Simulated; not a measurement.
# Eu4F12, PBE: a self-consistent calculation at fixed positions

Program: an electronic-structure code (development build), plane waves with its own PAW datasets. The cell matches entry 1532444 of the Crystallography Open Database, at 1.016 times its volume per atom.

## Input

Lengths are in Å, energies in eV and positions fractional. Keys for the starting density, mixing and convergence are left out.

```yaml
crystal:
  lattice:
    - [6.651889, 0.0, 0.0]
    - [0.0, 7.051042, 0.0]
    - [0.0, 0.0, 4.415825]
  atoms:
    - { symbol: Eu, position: [0.365, 0.25, 0.063] }
    - { symbol: Eu, position: [0.135, 0.75, 0.563] }
    - { symbol: Eu, position: [0.865, 0.25, 0.437] }
    - { symbol: Eu, position: [0.635, 0.75, 0.937] }
    - { symbol: F, position: [0.522, 0.25, 0.576] }
    - { symbol: F, position: [0.978, 0.75, 0.076] }
    - { symbol: F, position: [0.022, 0.25, 0.924] }
    - { symbol: F, position: [0.478, 0.75, 0.424] }
    - { symbol: F, position: [0.171, 0.065, 0.393] }
    - { symbol: F, position: [0.329, 0.935, 0.893] }
    - { symbol: F, position: [0.671, 0.435, 0.107] }
    - { symbol: F, position: [0.829, 0.565, 0.607] }
    - { symbol: F, position: [0.829, 0.935, 0.607] }
    - { symbol: F, position: [0.671, 0.065, 0.107] }
    - { symbol: F, position: [0.329, 0.565, 0.893] }
    - { symbol: F, position: [0.171, 0.435, 0.393] }
kpoints:
  mp_grid: { grid: [3, 3, 4], shift: [0.5, 0.5, 0.5] }
magnetization:
  spin_polarized: false
scf:
  occupations: { method: fermi_dirac }
  lower_state_search: "off"
hamiltonian:
  pseudopotentials: { kind: paw }
  xc: pbe
basis:
  ecutwfc: 420
```

## Result

- Free energy: -44767.5539 eV per cell, -2797.9721 eV per atom (its zero depends on the PAW datasets)
- Energy extrapolated to zero smearing: -44766.0165 eV per cell
- Valence electrons: 152
- k-points at the start of the run: 8
- Spin: not polarised

Electrons near each atom are the smooth valence density's integral over a sphere (radii in Å: Eu 1.40, F 0.96). The spheres may overlap, only waves up to 11 Å⁻¹ are summed, and the values aren't ionic charges.

| Atom | Electrons |
|---|---|
| Eu 1 | 14.59 |
| Eu 2 | 14.59 |
| Eu 3 | 14.59 |
| Eu 4 | 14.59 |
| F 5 | 6.71 |
| F 6 | 6.71 |
| F 7 | 6.71 |
| F 8 | 6.71 |
| F 9 | 6.73 |
| F 10 | 6.73 |
| F 11 | 6.73 |
| F 12 | 6.73 |
| F 13 | 6.73 |
| F 14 | 6.73 |
| F 15 | 6.73 |
| F 16 | 6.73 |

Long-wave Fourier components of the smooth valence density, as its integral over the cell times exp(-iG·r), in electrons:

| h k l | d, Å | Re | Im |
|---|---|---|---|
| 0 1 1 | 3.743 | -18.2 | 0.00 |
| 0 1 -1 | 3.743 | 18.2 | 0.00 |
| 1 0 1 | 3.679 | -23.9 | 0.00 |
| 1 0 -1 | 3.679 | -23.9 | 0.00 |
| 0 2 0 | 3.526 | -34.4 | 0.00 |
| 2 0 0 | 3.326 | -8.13 | 0.00 |
| 1 1 1 | 3.262 | -18.6 | 0.00 |
| 1 1 -1 | 3.262 | -18.6 | 0.00 |
| 1 -1 1 | 3.262 | 18.6 | 0.00 |
| 1 -1 -1 | 3.262 | 18.6 | 0.00 |
| 2 1 0 | 3.008 | 17.2 | 0.00 |
| 2 -1 0 | 3.008 | -17.2 | 0.00 |
| 2 0 1 | 2.657 | -5.87 | 0.00 |
| 2 0 -1 | 2.657 | 5.87 | 0.00 |

This state isn't known to be the ground state.
